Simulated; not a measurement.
# Na4PbP2, a composed functional: a self-consistent calculation at fixed positions

Program: an electronic-structure code (development build), plane waves with its own PAW datasets. The cell is a known structure type with other elements put in, at an estimated volume. It was generated, and needn't be a real material.

## Input

Lengths are in Å, energies in eV and positions fractional. Keys for the starting density, mixing and convergence are left out.

```yaml
crystal:
  lattice:
    - [5.025388, 0.0, 0.0]
    - [-2.512694, 4.352118, 0.0]
    - [0.0, -2.901409, 8.511781]
  atoms:
    - { symbol: Na, position: [0.2075, 0.415, 0.6225] }
    - { symbol: Na, position: [0.7925, 0.585, 0.3775] }
    - { symbol: Pb, position: [0.0, 0.0, 0.0] }
    - { symbol: P, position: [0.0933, 0.1866, 0.2799] }
    - { symbol: P, position: [0.9067, 0.8134, 0.7201] }
    - { symbol: Na, position: [0.4019, 0.8038, 0.2057] }
    - { symbol: Na, position: [0.5981, 0.1962, 0.7943] }
kpoints:
  mp_grid: { grid: [3, 3, 1], shift: [0, 0, 0] }
magnetization:
  spin_polarized: false
scf:
  occupations: { method: methfessel_paxton, width: 0.0936 }
hamiltonian:
  pseudopotentials: { kind: paw }
  xc:
    exchange: hjs_pbesol
    correlation: pbesol
    exx: { coeff: 0.316, omega: 0.2 }
total_charge: -1
basis:
  ecutwfc: 420
```

## Result

The hybrid ran on the mesh above. Its free energy and density were then corrected to a 4×5×2 mesh, by adding the change that a PBEsol run showed between the two meshes.

- Free energy: -19217.4584 eV per cell, -2745.3512 eV per atom (its zero depends on the PAW datasets)
- Valence electrons: 61
- k-points at the start of the run: 4
- Spin: not polarised

Electrons near each atom are the smooth valence density's integral over a sphere (radii in Å: Na 1.40, Pb 1.40, P 1.39). The spheres may overlap, only waves up to 11 Å⁻¹ are summed, and the values aren't ionic charges.

| Atom | Electrons |
|---|---|
| Na 1 | 8.30 |
| Na 2 | 8.30 |
| Pb 3 | 12.30 |
| P 4 | 4.54 |
| P 5 | 4.54 |
| Na 6 | 8.30 |
| Na 7 | 8.30 |

Long-wave Fourier components of the smooth valence density, as its integral over the cell times exp(-iG·r), in electrons:

| h k l | d, Å | Re | Im |
|---|---|---|---|
| 0 0 1 | 8.512 | 3.59 | 0.00 |
| 0 1 -1 | 4.290 | 6.98 | 0.00 |
| 1 0 0 | 4.290 | 7.02 | 0.00 |
| 1 -1 0 | 4.290 | 7.02 | 0.00 |
| 0 0 2 | 4.256 | -8.00 | 0.00 |
| 1 0 -1 | 4.119 | 4.24 | 0.00 |
| 1 -1 1 | 4.119 | 4.24 | 0.00 |
| 0 1 0 | 4.119 | 4.20 | 0.00 |
| 1 0 1 | 3.596 | 0.94 | 0.00 |
| 1 -1 -1 | 3.596 | 0.94 | 0.00 |
| 0 1 -2 | 3.596 | 0.91 | 0.00 |
| 1 0 -2 | 3.312 | 31.0 | 0.00 |
| 1 -1 2 | 3.312 | 31.0 | 0.00 |
| 0 1 1 | 3.312 | 31.0 | 0.00 |

This state isn't known to be the ground state.
